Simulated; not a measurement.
# TbBPd3SmSn3, r2SCAN: a self-consistent calculation at fixed positions

Program: an electronic-structure code (development build), plane waves with its own PAW datasets. The cell is a stack of two films. It was generated, and needn't be a real material.

## Input

Lengths are in Å, energies in eV and positions fractional. Keys for the starting density, mixing and convergence are left out.

```yaml
crystal:
  lattice:
    - [5.350487, 0.016894, -0.020132]
    - [-0.014143, -4.473299, -0.000657]
    - [-0.032279, 0.001257, 8.589677]
  atoms:
    - { symbol: Tb, position: [0.482655, 0.556676, 0.087658] }
    - { symbol: B, position: [0.978154, 0.063227, 0.087783] }
    - { symbol: Pd, position: [0.741055, 0.064688, 0.270259] }
    - { symbol: Pd, position: [0.976485, 0.564315, 0.09761] }
    - { symbol: Pd, position: [0.226428, 0.079342, 0.273311] }
    - { symbol: Sm, position: [0.957201, 0.087435, 0.538733] }
    - { symbol: Sn, position: [0.470029, 0.580026, 0.539197] }
    - { symbol: Sn, position: [0.484184, 0.094421, 0.808513] }
    - { symbol: Sn, position: [0.966452, 0.611572, 0.808547] }
kpoints:
  mp_grid: { grid: [4, 4, 2], shift: [0.0, 0.5, 0.5] }
magnetization:
  spin_polarized: false
scf:
  occupations: { method: fermi_dirac }
  lower_state_search: standard
hamiltonian:
  pseudopotentials: { kind: paw }
  xc: r2scan
basis:
  ecutwfc: 500
```

## Result

- Free energy: -57436.2128 eV per cell, -6381.8014 eV per atom (its zero depends on the PAW datasets)
- Energy extrapolated to zero smearing: -57436.0634 eV per cell
- Valence electrons: 134
- k-points at the start of the run: 16
- Spin: not polarised

Electrons near each atom are the smooth valence density's integral over a sphere (radii in Å: Tb 1.40, B 1.15, Pd 1.40, Sm 1.40, Sn 1.40). The spheres may overlap, only waves up to 11 Å⁻¹ are summed, and the values aren't ionic charges.

| Atom | Electrons |
|---|---|
| Tb 1 | 16.85 |
| B 2 | 2.79 |
| Pd 3 | 17.57 |
| Pd 4 | 17.61 |
| Pd 5 | 17.49 |
| Sm 6 | 13.81 |
| Sn 7 | 12.11 |
| Sn 8 | 12.19 |
| Sn 9 | 12.25 |

Long-wave Fourier components of the smooth valence density, as its integral over the cell times exp(-iG·r), in electrons:

| h k l | d, Å | Re | Im |
|---|---|---|---|
| 0 0 1 | 8.589 | 9.17 | -23.3 |
| 1 0 0 | 5.350 | 4.24 | 3.54 |
| 1 0 -1 | 4.557 | 0.77 | 3.39 |
| 1 0 1 | 4.526 | -0.52 | -2.90 |
| 0 1 0 | 4.473 | 2.38 | -2.82 |
| 0 0 2 | 4.295 | -11.8 | -16.7 |
| 0 1 -1 | 3.968 | -16.3 | 21.5 |
| 0 1 1 | 3.967 | -31.0 | -0.08 |
| 1 -1 0 | 3.442 | 4.91 | 0.90 |
| 1 1 0 | 3.421 | 3.38 | 2.83 |
| 1 0 -2 | 3.362 | -2.21 | 1.84 |
| 1 0 2 | 3.337 | -0.38 | -2.00 |
| 1 -1 -1 | 3.200 | -24.7 | -6.03 |
| 1 -1 1 | 3.190 | -6.14 | -26.3 |

This state isn't known to be the ground state.
